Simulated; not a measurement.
# Y2Ge2Al2, a composed functional: a self-consistent calculation at fixed positions

Program: an electronic-structure code (development build), plane waves with its own PAW datasets. The cell is a known structure type with other elements put in, at an estimated volume, with no exact symmetry. It was generated, and needn't be a real material.

## Input

Lengths are in Å, energies in eV and positions fractional. Keys for the starting density, mixing and convergence are left out.

```yaml
crystal:
  lattice:
    - [4.12342888, -0.06690595, -0.08337787]
    - [2.14793996, -5.41328252, -0.01454122]
    - [0.11866576, 0.02998075, -5.89405525]
  atoms:
    - { symbol: "Y", position: [0.272712, 0.397235, 0.779279] }
    - { symbol: "Y", position: [0.691177, 0.618883, 0.247962] }
    - { symbol: Ge, position: [0.574441, 0.81094, 0.747601] }
    - { symbol: Ge, position: [0.367139, 0.192912, 0.261256] }
    - { symbol: Al, position: [0.987357, 0.013855, 0.009447] }
    - { symbol: Al, position: [0.038047, 0.972037, 0.499613] }
kpoints:
  mp_grid: { grid: [5, 4, 3], shift: [0.0, 0.5, 0.0] }
magnetization:
  spin_polarized: false
scf:
  occupations: { method: fermi_dirac, width: 0.1493 }
  lower_state_search: "off"
hamiltonian:
  pseudopotentials: { kind: paw }
  xc: { exchange: r2scan, correlation: pbe }
basis:
  ecutwfc: 500
```

## Result

- Free energy: -17407.9662 eV per cell, -2901.3277 eV per atom (its zero depends on the PAW datasets)
- Energy extrapolated to zero smearing: -17407.9001 eV per cell
- Valence electrons: 56
- k-points at the start of the run: 30
- Spin: not polarised

Electrons near each atom are the smooth valence density's integral over a sphere (radii in Å: Y 1.40, Ge 1.40, Al 1.40). The spheres may overlap, only waves up to 11 Å⁻¹ are summed, and the values aren't ionic charges.

| Atom | Electrons |
|---|---|
| Y 1 | 8.80 |
| Y 2 | 8.83 |
| Ge 3 | 13.12 |
| Ge 4 | 13.11 |
| Al 5 | 2.02 |
| Al 6 | 2.05 |

Long-wave Fourier components of the smooth valence density, as its integral over the cell times exp(-iG·r), in electrons:

| h k l | d, Å | Re | Im |
|---|---|---|---|
| 0 0 1 | 5.890 | 0.64 | -0.26 |
| 0 1 0 | 5.378 | -0.30 | 0.72 |
| 0 1 -1 | 3.994 | 10.6 | -0.28 |
| 0 1 1 | 3.950 | -13.4 | -0.60 |
| 1 1 0 | 3.889 | -22.1 | -3.70 |
| 1 0 0 | 3.806 | -18.4 | -3.75 |
| 1 1 1 | 3.298 | 0.55 | 1.89 |
| 1 0 1 | 3.259 | -0.91 | -1.33 |
| 1 1 -1 | 3.196 | -0.20 | -0.46 |
| 1 0 -1 | 3.138 | 2.06 | 0.81 |
| 0 0 2 | 2.945 | -28.1 | 2.73 |
| 1 2 0 | 2.749 | 12.2 | 0.63 |
| 0 2 0 | 2.689 | -11.5 | 0.21 |
| 1 -1 0 | 2.662 | 12.4 | 2.10 |

This state isn't known to be the ground state.
